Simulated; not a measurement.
# ZrCl3, PBE: a self-consistent calculation at fixed positions

Program: an electronic-structure code (development build), plane waves with its own PAW datasets. The system is an isolated atom, molecule or cluster in a periodic box.

## Input

Lengths are in Å, energies in eV and positions fractional. Keys for the starting density, mixing and convergence are left out.

```yaml
crystal:
  lattice:
    - [11.801725, 0.0, 0.0]
    - [0.0, 10.876558, 0.0]
    - [0.0, 0.0, 10.900256]
  atoms:
    - { symbol: Zr, position: [0.552341334, 0.495938819, 0.512439592] }
    - { symbol: Cl, position: [0.320294893, 0.451550647, 0.520959329] }
    - { symbol: Cl, position: [0.663864337, 0.652460623, 0.653216188] }
    - { symbol: Cl, position: [0.679705107, 0.347539377, 0.346783812] }
kpoints:
  mp_grid: { grid: [1, 1, 1], shift: [0.0, 0.0, 0.0] }
magnetization:
  spin_polarized: false
scf:
  occupations: { method: fermi_dirac, width: 0.0269 }
  lower_state_search: "off"
hamiltonian:
  pseudopotentials: { kind: paw }
  xc: pbe
basis:
  ecutwfc: 420
```

## Result

- Free energy: -7424.5909 eV per cell, -1856.1477 eV per atom (its zero depends on the PAW datasets)
- Energy extrapolated to zero smearing: -7424.5723 eV per cell
- Valence electrons: 33
- k-points at the start of the run: 1
- Spin: not polarised

Electrons near each atom are the smooth valence density's integral over a sphere (radii in Å: Zr 1.40, Cl 1.28). The spheres may overlap, only waves up to 11 Å⁻¹ are summed, and the values aren't ionic charges.

| Atom | Electrons |
|---|---|
| Zr 1 | 9.53 |
| Cl 2 | 6.07 |
| Cl 3 | 6.10 |
| Cl 4 | 6.06 |

Long-wave Fourier components of the smooth valence density, as its integral over the cell times exp(-iG·r), in electrons:

| h k l | d, Å | Re | Im |
|---|---|---|---|
| 1 0 0 | 11.802 | -19.6 | 9.33 |
| 0 0 1 | 10.900 | -25.2 | 1.68 |
| 0 1 0 | 10.877 | -25.0 | -2.37 |
| 1 0 1 | 8.007 | 16.6 | -5.53 |
| 1 0 -1 | 8.007 | 15.0 | -2.41 |
| 1 1 0 | 7.998 | 14.3 | -3.59 |
| 1 -1 0 | 7.998 | 17.1 | -4.89 |
| 0 1 1 | 7.699 | 11.9 | 0.63 |
| 0 1 -1 | 7.699 | 28.7 | 3.76 |
| 1 1 1 | 6.448 | -8.74 | -5.59 |
| 1 1 -1 | 6.448 | -15.1 | 6.75 |
| 1 -1 1 | 6.448 | -19.2 | 10.9 |
| 1 -1 -1 | 6.448 | -10.4 | -6.60 |
| 2 0 0 | 5.901 | -3.08 | -10.9 |

This state isn't known to be the ground state.
